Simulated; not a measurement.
# Sn2HgCs2, r2SCAN: a self-consistent calculation at fixed positions

Program: an electronic-structure code (development build), plane waves with its own PAW datasets. The cell is a known structure type with other elements put in, at an estimated volume. It was generated, and needn't be a real material.

## Input

Lengths are in Å, energies in eV and positions fractional. Keys for the starting density, mixing and convergence are left out.

```yaml
crystal:
  lattice:
    - [0.0, 4.753066, 0.0]
    - [4.753066, 0.0, 0.0]
    - [2.376533, 2.376533, -7.92724]
  atoms:
    - { symbol: Sn, position: [0.136, 0.136, 0.728] }
    - { symbol: Sn, position: [0.864, 0.864, 0.272] }
    - { symbol: Hg, position: [0.0, 0.0, 0.0] }
    - { symbol: Cs, position: [0.343, 0.343, 0.314] }
    - { symbol: Cs, position: [0.657, 0.657, 0.686] }
kpoints:
  mp_grid: { grid: [4, 4, 3], shift: [0.0, 0.0, 0.5] }
magnetization:
  spin_polarized: false
scf:
  occupations: { method: gaussian, width: 0.1365 }
  lower_state_search: "off"
hamiltonian:
  pseudopotentials: { kind: paw }
  xc: r2scan
basis:
  ecutwfc: 500
```

## Result

- Free energy: -37269.9487 eV per cell, -7453.9897 eV per atom (its zero depends on the PAW datasets)
- Energy extrapolated to zero smearing: -37269.9316 eV per cell
- Valence electrons: 66
- k-points at the start of the run: 17
- Spin: not polarised

Electrons near each atom are the smooth valence density's integral over a sphere (radii in Å: Sn 1.40, Hg 1.40, Cs 1.40). The spheres may overlap, only waves up to 11 Å⁻¹ are summed, and the values aren't ionic charges.

| Atom | Electrons |
|---|---|
| Sn 1 | 12.80 |
| Sn 2 | 12.80 |
| Hg 3 | 19.39 |
| Cs 4 | 6.75 |
| Cs 5 | 6.75 |

Long-wave Fourier components of the smooth valence density, as its integral over the cell times exp(-iG·r), in electrons:

| h k l | d, Å | Re | Im |
|---|---|---|---|
| 0 0 1 | 7.927 | 9.23 | 0.00 |
| 0 1 0 | 4.553 | 24.4 | 0.00 |
| 1 0 0 | 4.553 | 24.4 | 0.00 |
| 0 1 1 | 4.553 | 24.4 | 0.00 |
| 1 0 1 | 4.553 | 24.4 | 0.00 |
| 0 0 2 | 3.964 | -10.5 | 0.00 |
| 0 1 2 | 3.534 | 6.26 | 0.00 |
| 0 1 -1 | 3.534 | 6.27 | 0.00 |
| 1 0 2 | 3.534 | 6.26 | 0.00 |
| 1 0 -1 | 3.534 | 6.27 | 0.00 |
| 1 1 1 | 3.361 | 38.9 | 0.00 |
| 1 -1 0 | 3.361 | 38.9 | 0.00 |
| 1 1 0 | 3.094 | 7.85 | 0.00 |
| 1 1 2 | 3.094 | 7.84 | 0.00 |

This state isn't known to be the ground state.
